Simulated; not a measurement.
# TiO2Ag2, a composed functional: a self-consistent calculation at fixed positions

Program: an electronic-structure code (development build), plane waves with its own PAW datasets. The cell is a known structure type with other elements put in, at an estimated volume. It was generated, and needn't be a real material.

## Input

Lengths are in Å, energies in eV and positions fractional. Keys for the starting density, mixing and convergence are left out.

```yaml
crystal:
  lattice:
    - [0.0, 3.035357, 0.0]
    - [4.596607, 0.0, 0.0]
    - [2.298304, 1.517678, -4.993791]
  atoms:
    - { symbol: Ti, position: [0.0, 0.0, 0.0], spin: 1.0 }
    - { symbol: O, position: [0.3627, 0.8627, 0.2746] }
    - { symbol: O, position: [0.6373, 0.1373, 0.7254] }
    - { symbol: Ag, position: [0.35758, 0.35758, 0.28484] }
    - { symbol: Ag, position: [0.64242, 0.64242, 0.71516] }
kpoints:
  mp_grid: { grid: [6, 4, 4], shift: [0, 0, 0] }
magnetization:
  spin_polarized: true
scf:
  occupations: { method: methfessel_paxton, width: 0.0192 }
hamiltonian:
  pseudopotentials: { kind: paw }
  xc: { preset: r2scan0, exx: 0.091 }
basis:
  ecutwfc: 500
```

## Result

- Free energy: -18849.1452 eV per cell, -3769.8290 eV per atom (its zero depends on the PAW datasets)
- Energy extrapolated to zero smearing: -18849.1452 eV per cell
- Valence electrons: 62
- k-points at the start of the run: 34
- Spin: collinear
- Total spin moment of the cell: about 0.5 μB

Electrons near each atom are the smooth valence density's integral over a sphere (radii in Å: Ti 1.40, O 0.95, Ag 1.40). The spheres may overlap, only waves up to 11 Å⁻¹ are summed, and the values aren't ionic charges. The spin moments are the program's own, from other spheres that don't overlap.

| Atom | Electrons | Spin moment, μB |
|---|---|---|
| Ti 1 | 11.13 | 0.38 |
| O 2 | 5.68 | -0.02 |
| O 3 | 5.68 | -0.02 |
| Ag 4 | 18.02 | 0.00 |
| Ag 5 | 18.02 | 0.00 |

Long-wave Fourier components of the smooth valence density, as its integral over the cell times exp(-iG·r), in electrons:

| h k l | d, Å | Re | Im |
|---|---|---|---|
| 0 0 1 | 4.994 | 1.00 | 0.00 |
| 0 1 0 | 4.176 | -3.47 | 0.00 |
| 0 1 1 | 4.176 | -3.47 | 0.00 |
| 1 0 0 | 2.904 | -14.1 | 0.00 |
| 1 0 1 | 2.904 | -14.1 | 0.00 |
| 0 1 2 | 2.696 | 20.3 | 0.00 |
| 0 1 -1 | 2.696 | 20.3 | 0.00 |
| 1 1 1 | 2.533 | 20.4 | 0.00 |
| 1 -1 0 | 2.533 | 20.4 | 0.00 |
| 0 0 2 | 2.497 | -21.0 | 0.00 |
| 0 2 1 | 2.298 | 33.0 | 0.00 |
| 1 1 0 | 2.259 | 2.37 | 0.00 |
| 1 1 2 | 2.259 | 2.37 | 0.00 |
| 1 -1 1 | 2.259 | 2.37 | 0.00 |

This state isn't known to be the ground state. A hybrid can settle in a wrong state on a partly filled d or f shell, so these values are doubtful.
